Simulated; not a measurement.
# Cu4Zn2Sn2S8, PBE: a self-consistent calculation at fixed positions

Program: an electronic-structure code (development build), plane waves with its own PAW datasets. The cell is disordered. It was generated, and needn't be a real material.

## Input

Lengths are in Å, energies in eV and positions fractional. Keys for the starting density, mixing and convergence are left out.

```yaml
crystal:
  lattice:
    - [7.347997, -0.746038, 1.454664]
    - [-1.163533, 6.806073, 0.604425]
    - [-0.0468, -0.439471, 6.789083]
  atoms:
    - { symbol: Cu, position: [0.651896, 0.343036, 0.102362] }
    - { symbol: Cu, position: [0.916932, 0.762106, 0.68865] }
    - { symbol: Cu, position: [0.977341, 0.12378, 0.940201] }
    - { symbol: Cu, position: [0.349829, 0.283053, 0.566367] }
    - { symbol: Zn, position: [0.399483, 0.737684, 0.471766] }
    - { symbol: Zn, position: [0.663578, 0.109327, 0.450549] }
    - { symbol: Sn, position: [0.08962, 0.422157, 0.346368] }
    - { symbol: Sn, position: [0.969515, 0.71154, 0.09931] }
    - { symbol: S, position: [0.706275, 0.535026, 0.445464] }
    - { symbol: S, position: [0.158561, 0.522447, 0.796647] }
    - { symbol: S, position: [0.826378, 0.348973, 0.70812] }
    - { symbol: S, position: [0.993123, 0.01316, 0.356834] }
    - { symbol: S, position: [0.542516, 0.548546, 0.811901] }
    - { symbol: S, position: [0.35332, 0.715853, 0.083954] }
    - { symbol: S, position: [0.296921, 0.112108, 0.085362] }
    - { symbol: S, position: [0.567908, 0.01155, 0.848773] }
kpoints:
  mp_grid: { grid: [3, 3, 3], shift: [0.0, 0.0, 0.0] }
magnetization:
  spin_polarized: false
scf:
  occupations: { method: fermi_dirac }
  lower_state_search: "off"
hamiltonian:
  pseudopotentials: { kind: paw }
  xc: pbe
basis:
  ecutwfc: 420
```

## Result

- Free energy: -52395.5250 eV per cell, -3274.7203 eV per atom (its zero depends on the PAW datasets)
- Energy extrapolated to zero smearing: -52395.3909 eV per cell
- Valence electrons: 176
- k-points at the start of the run: 14
- Spin: not polarised

Electrons near each atom are the smooth valence density's integral over a sphere (radii in Å: Cu 1.40, Zn 1.40, Sn 1.40, S 1.32). The spheres may overlap, only waves up to 11 Å⁻¹ are summed, and the values aren't ionic charges.

| Atom | Electrons |
|---|---|
| Cu 1 | 18.04 |
| Cu 2 | 18.06 |
| Cu 3 | 18.00 |
| Cu 4 | 17.98 |
| Zn 5 | 10.85 |
| Zn 6 | 10.93 |
| Sn 7 | 12.10 |
| Sn 8 | 12.09 |
| S 9 | 5.13 |
| S 10 | 5.08 |
| S 11 | 5.14 |
| S 12 | 5.17 |
| S 13 | 5.04 |
| S 14 | 5.11 |
| S 15 | 5.01 |
| S 16 | 5.01 |

Long-wave Fourier components of the smooth valence density, as its integral over the cell times exp(-iG·r), in electrons:

| h k l | d, Å | Re | Im |
|---|---|---|---|
| 1 0 0 | 7.145 | 15.0 | 10.2 |
| 0 1 0 | 6.702 | -10.3 | -16.9 |
| 0 0 1 | 6.657 | -4.53 | 4.87 |
| 1 -1 0 | 5.657 | 6.41 | -12.4 |
| 1 0 1 | 5.460 | 17.2 | 20.5 |
| 0 1 1 | 4.912 | -1.84 | 3.10 |
| 0 1 -1 | 4.554 | 15.2 | -11.0 |
| 1 -1 1 | 4.537 | -1.63 | 11.8 |
| 1 0 -1 | 4.438 | 20.6 | 6.94 |
| 1 1 0 | 4.366 | 9.08 | 22.2 |
| 1 -1 -1 | 4.115 | -2.14 | -30.4 |
| 1 1 1 | 3.983 | 18.6 | -26.6 |
| 2 0 0 | 3.572 | 22.4 | 12.8 |
| 2 -1 0 | 3.549 | 39.7 | -8.28 |

This state isn't known to be the ground state.
